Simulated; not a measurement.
# Cu4Sn4Na4, PBE: a self-consistent calculation at fixed positions

Program: an electronic-structure code (development build), plane waves with its own PAW datasets. The cell is a known structure type with other elements put in, then strained and with its atoms displaced. It was generated, and needn't be a real material.

## Input

Lengths are in Å, energies in eV and positions fractional. Keys for the starting density, mixing and convergence are left out.

```yaml
crystal:
  lattice:
    - [7.169581, 0.014149, -0.004846]
    - [0.015308, 7.798068, 0.037147]
    - [-0.002936, 0.020805, 4.355533]
  atoms:
    - { symbol: Cu, position: [0.189257, 0.368987, 0.279848] }
    - { symbol: Cu, position: [0.799363, 0.642178, 0.751817] }
    - { symbol: Cu, position: [0.71675, 0.128469, 0.245485] }
    - { symbol: Cu, position: [0.28834, 0.87203, 0.745842] }
    - { symbol: Sn, position: [0.348185, 0.061832, 0.267036] }
    - { symbol: Sn, position: [0.662121, 0.930966, 0.731439] }
    - { symbol: Sn, position: [0.846963, 0.438385, 0.236182] }
    - { symbol: Sn, position: [0.148304, 0.552593, 0.754628] }
    - { symbol: Na, position: [0.486669, 0.656014, 0.251369] }
    - { symbol: Na, position: [0.534088, 0.339439, 0.758137] }
    - { symbol: Na, position: [0.990698, 0.835256, 0.248896] }
    - { symbol: Na, position: [0.014588, 0.171303, 0.74524] }
kpoints:
  mp_grid: { grid: [3, 3, 4], shift: [0.0, 0.5, 0.0] }
magnetization:
  spin_polarized: false
scf:
  occupations: { method: fermi_dirac }
  lower_state_search: "off"
hamiltonian:
  pseudopotentials: { kind: paw }
  xc: pbe
basis:
  ecutwfc: 420
```

## Result

- Free energy: -56543.8163 eV per cell, -4711.9847 eV per atom (its zero depends on the PAW datasets)
- Energy extrapolated to zero smearing: -56543.7490 eV per cell
- Valence electrons: 168
- k-points at the start of the run: 19
- Spin: not polarised

Electrons near each atom are the smooth valence density's integral over a sphere (radii in Å: Cu 1.40, Sn 1.40, Na 1.40). The spheres may overlap, only waves up to 11 Å⁻¹ are summed, and the values aren't ionic charges.

| Atom | Electrons |
|---|---|
| Cu 1 | 18.61 |
| Cu 2 | 18.62 |
| Cu 3 | 18.52 |
| Cu 4 | 18.49 |
| Sn 5 | 12.31 |
| Sn 6 | 12.35 |
| Sn 7 | 12.39 |
| Sn 8 | 12.37 |
| Na 9 | 8.35 |
| Na 10 | 8.32 |
| Na 11 | 8.35 |
| Na 12 | 8.38 |

Long-wave Fourier components of the smooth valence density, as its integral over the cell times exp(-iG·r), in electrons:

| h k l | d, Å | Re | Im |
|---|---|---|---|
| 0 1 0 | 7.798 | 0.07 | 0.34 |
| 1 0 0 | 7.170 | 5.18 | 2.03 |
| 1 1 0 | 5.288 | -21.3 | -1.22 |
| 1 -1 0 | 5.267 | -20.4 | 1.61 |
| 0 0 1 | 4.355 | -3.86 | 0.30 |
| 0 2 0 | 3.899 | 8.74 | 1.92 |
| 0 1 1 | 3.818 | -38.2 | 1.47 |
| 0 1 -1 | 3.787 | 35.3 | 1.05 |
| 1 0 -1 | 3.725 | 0.35 | 4.78 |
| 1 0 1 | 3.720 | 0.25 | 3.66 |
| 2 0 0 | 3.585 | -38.1 | -2.78 |
| 1 2 0 | 3.431 | 33.5 | -1.53 |
| 1 -2 0 | 3.420 | -36.7 | -4.76 |
| 1 1 1 | 3.371 | 15.8 | -1.73 |

This state isn't known to be the ground state.
